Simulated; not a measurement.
# O4Rh2, PBE with spin-orbit coupling: a self-consistent calculation at fixed positions

Program: an electronic-structure code (development build), plane waves with its own PAW datasets. The cell is a known structure type with other elements put in, at an estimated volume. It was generated, and needn't be a real material.

## Input

Lengths are in Å, energies in eV and positions fractional. Keys for the starting density, mixing and convergence are left out.

```yaml
crystal:
  lattice:
    - [3.053223, 0.0, 0.0]
    - [-1.526611, 2.644169, 0.0]
    - [0.0, 0.0, 8.194455]
  atoms:
    - { symbol: O, position: [0.3333, 0.6667, 0.375] }
    - { symbol: O, position: [0.6666, 0.3333, 0.875] }
    - { symbol: O, position: [0.0, 0.0, 0.625] }
    - { symbol: O, position: [0.0, 0.0, 0.125] }
    - { symbol: Rh, position: [0.3333, 0.6667, 0.0], spin: 1, spin_axis: [0.0, 0.0, 1.0] }
    - { symbol: Rh, position: [0.6666, 0.3333, 0.5], spin: 1, spin_axis: [0.0, 0.0, 1.0] }
kpoints:
  mp_grid: { grid: [7, 7, 3], shift: [0.0, 0.0, 0.5] }
magnetization:
  noncollinear: true
  spin_orbit: true
scf:
  occupations: { method: fermi_dirac }
hamiltonian:
  pseudopotentials: { kind: paw_fr }
  xc: pbe
basis:
  ecutwfc: 420
```

## Result

- Free energy: -15072.7479 eV per cell, -2512.1246 eV per atom (its zero depends on the PAW datasets)
- Energy extrapolated to zero smearing: -15072.6521 eV per cell
- Valence electrons: 58
- k-points at the start of the run: 77
- Spin: spinor wavefunctions, with every site's spin moment under 0.01 μB

Electrons near each atom are the smooth valence density's integral over a sphere (radii in Å: O 0.95, Rh 1.40). The spheres may overlap, only waves up to 11 Å⁻¹ are summed, and the values aren't ionic charges.

| Atom | Electrons |
|---|---|
| O 1 | 5.58 |
| O 2 | 5.58 |
| O 3 | 5.59 |
| O 4 | 5.59 |
| Rh 5 | 16.61 |
| Rh 6 | 16.61 |

Long-wave Fourier components of the smooth valence density, as the integral over the cell of the density times exp(-iG·r), in electrons:

| h k l | d, Å | Re | Im |
|---|---|---|---|
| 0 0 2 | 4.097 | 25.6 | 0.00 |
| 0 1 0 | 2.644 | -5.39 | 0.00 |
| 1 0 0 | 2.644 | -5.40 | 0.00 |
| 1 -1 0 | 2.644 | -5.40 | 0.00 |
| 0 1 1 | 2.516 | 4.70 | 10.8 |
| 0 1 -1 | 2.516 | -4.70 | 10.8 |
| 1 0 1 | 2.516 | -4.70 | -10.8 |
| 1 0 -1 | 2.516 | 4.70 | -10.8 |
| 1 -1 1 | 2.516 | 4.70 | 10.8 |
| 1 -1 -1 | 2.516 | -4.70 | 10.8 |
| 0 1 2 | 2.222 | -7.74 | -10.1 |
| 0 1 -2 | 2.222 | -7.74 | 10.1 |
| 1 0 2 | 2.222 | -7.75 | -10.1 |
| 1 0 -2 | 2.222 | -7.75 | 10.1 |

This state isn't known to be the ground state.
